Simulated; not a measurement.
# MoKRb2F6, PBE: a self-consistent calculation at fixed positions

Program: an electronic-structure code (development build), plane waves with its own PAW datasets. The cell is strained, with displaced atoms. It was generated, and needn't be a real material.

## Input

Lengths are in Å, energies in eV and positions fractional. Keys for the starting density, mixing and convergence are left out.

```yaml
crystal:
  lattice:
    - [0.043709, 4.415812, 4.442244]
    - [4.606382, 0.069253, 4.416699]
    - [4.53181, 4.315695, 0.143825]
  atoms:
    - { symbol: Mo, position: [0.980344, 0.98798, 0.024079] }
    - { symbol: K, position: [0.452573, 0.538045, 0.494402] }
    - { symbol: Rb, position: [0.291014, 0.218043, 0.26342] }
    - { symbol: Rb, position: [0.724153, 0.777119, 0.722168] }
    - { symbol: F, position: [0.785083, 0.168546, 0.278492] }
    - { symbol: F, position: [0.270407, 0.750955, 0.154923] }
    - { symbol: F, position: [0.194251, 0.776819, 0.822607] }
    - { symbol: F, position: [0.75763, 0.259398, 0.744002] }
    - { symbol: F, position: [0.241689, 0.208851, 0.748035] }
    - { symbol: F, position: [0.766523, 0.806744, 0.210826] }
kpoints:
  mp_grid: { grid: [4, 4, 4], shift: [0.0, 0.5, 0.0] }
magnetization:
  spin_polarized: false
scf:
  occupations: { method: cold, width: 0.0571 }
  lower_state_search: "off"
hamiltonian:
  pseudopotentials: { kind: paw }
  xc: pbe
basis:
  ecutwfc: 420
```

## Result

- Free energy: -17884.1437 eV per cell, -1788.4144 eV per atom (its zero depends on the PAW datasets)
- Energy extrapolated to zero smearing: -17884.1376 eV per cell
- Valence electrons: 83
- k-points at the start of the run: 32
- Spin: not polarised

Electrons near each atom are the smooth valence density's integral over a sphere (radii in Å: Mo 1.40, K 1.40, Rb 1.40, F 0.96). The spheres may overlap, only waves up to 11 Å⁻¹ are summed, and the values aren't ionic charges.

| Atom | Electrons |
|---|---|
| Mo 1 | 13.88 |
| K 2 | 7.98 |
| Rb 3 | 7.46 |
| Rb 4 | 7.49 |
| F 5 | 6.75 |
| F 6 | 6.79 |
| F 7 | 6.79 |
| F 8 | 6.70 |
| F 9 | 6.72 |
| F 10 | 6.88 |

Long-wave Fourier components of the smooth valence density, as its integral over the cell times exp(-iG·r), in electrons:

| h k l | d, Å | Re | Im |
|---|---|---|---|
| 1 1 1 | 5.191 | 15.4 | 0.45 |
| 1 0 0 | 5.125 | 5.56 | -0.32 |
| 0 1 0 | 5.077 | 14.4 | 2.91 |
| 0 0 1 | 4.967 | 8.63 | -1.03 |
| 0 1 1 | 4.546 | 17.7 | 3.20 |
| 1 1 0 | 4.354 | 17.9 | 5.07 |
| 1 0 1 | 4.329 | 17.7 | -2.76 |
| 1 2 1 | 3.187 | 13.8 | 1.27 |
| 1 -1 0 | 3.147 | 11.4 | 4.46 |
| 2 1 1 | 3.131 | 10.8 | 1.43 |
| 1 1 2 | 3.123 | 14.2 | 1.77 |
| 1 0 -1 | 3.103 | 10.8 | -3.61 |
| 0 1 -1 | 3.011 | 9.93 | 10.7 |
| 1 2 2 | 2.743 | 4.86 | 4.92 |

This state isn't known to be the ground state.
